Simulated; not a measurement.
# Dy2P2O8, PBE: a self-consistent calculation at fixed positions

Program: an electronic-structure code (development build), plane waves with its own PAW datasets. The cell is strained, with displaced atoms. It was generated, and needn't be a real material.

## Input

Lengths are in Å, energies in eV and positions fractional. Keys for the starting density, mixing and convergence are left out.

```yaml
crystal:
  lattice:
    - [-3.381816, 3.411916, 2.899122]
    - [3.470361, -3.542247, 3.149418]
    - [3.350037, 3.510467, -3.048162]
  atoms:
    - { symbol: Dy, position: [0.884244, 0.134154, 0.757036] }
    - { symbol: Dy, position: [0.144283, 0.869606, 0.25055] }
    - { symbol: P, position: [0.627453, 0.366842, 0.259251] }
    - { symbol: P, position: [0.378002, 0.640159, 0.748852] }
    - { symbol: O, position: [0.306741, 0.233938, 0.080397] }
    - { symbol: O, position: [0.204511, 0.629601, 0.903421] }
    - { symbol: O, position: [0.636828, 0.211993, 0.441134] }
    - { symbol: O, position: [0.206576, 0.305269, 0.580939] }
    - { symbol: O, position: [0.712933, 0.794368, 0.951186] }
    - { symbol: O, position: [0.794477, 0.720128, 0.429837] }
    - { symbol: O, position: [0.381839, 0.783356, 0.588298] }
    - { symbol: O, position: [0.761433, 0.344346, 0.055171] }
kpoints:
  mp_grid: { grid: [4, 4, 4], shift: [0.5, 0.5, 0.0] }
magnetization:
  spin_polarized: false
scf:
  occupations: { method: fermi_dirac }
  lower_state_search: "off"
hamiltonian:
  pseudopotentials: { kind: paw }
  xc: pbe
basis:
  ecutwfc: 420
```

## Result

- Free energy: -27266.3935 eV per cell, -2272.1995 eV per atom (its zero depends on the PAW datasets)
- Energy extrapolated to zero smearing: -27265.5811 eV per cell
- Valence electrons: 98
- k-points at the start of the run: 32
- Spin: not polarised

Electrons near each atom are the smooth valence density's integral over a sphere (radii in Å: Dy 1.40, P 1.39, O 0.95). The spheres may overlap, only waves up to 11 Å⁻¹ are summed, and the values aren't ionic charges.

| Atom | Electrons |
|---|---|
| Dy 1 | 17.97 |
| Dy 2 | 17.87 |
| P 3 | 9.35 |
| P 4 | 10.77 |
| O 5 | 5.97 |
| O 6 | 6.03 |
| O 7 | 5.89 |
| O 8 | 5.91 |
| O 9 | 5.89 |
| O 10 | 5.82 |
| O 11 | 6.06 |
| O 12 | 5.91 |

Long-wave Fourier components of the smooth valence density, as its integral over the cell times exp(-iG·r), in electrons:

| h k l | d, Å | Re | Im |
|---|---|---|---|
| 1 -1 0 | 4.876 | -2.74 | 1.65 |
| 0 0 1 | 4.836 | 0.68 | 1.52 |
| 0 1 -1 | 4.651 | -14.2 | 0.32 |
| 0 1 0 | 4.589 | 12.4 | -0.61 |
| 1 0 -1 | 4.458 | 13.2 | -1.49 |
| 1 0 0 | 4.457 | 11.6 | -1.03 |
| 1 -1 1 | 3.459 | -39.4 | -0.39 |
| 1 -1 -1 | 3.409 | 39.8 | 0.06 |
| 1 1 -1 | 3.021 | -0.14 | 0.16 |
| 1 -2 1 | 2.814 | -3.63 | 3.40 |
| 1 -2 0 | 2.787 | -6.98 | 0.30 |
| 0 1 -2 | 2.768 | -5.74 | -1.37 |
| 0 1 1 | 2.729 | 6.81 | -2.13 |
| 1 0 -2 | 2.713 | -6.04 | 2.81 |

This state isn't known to be the ground state.
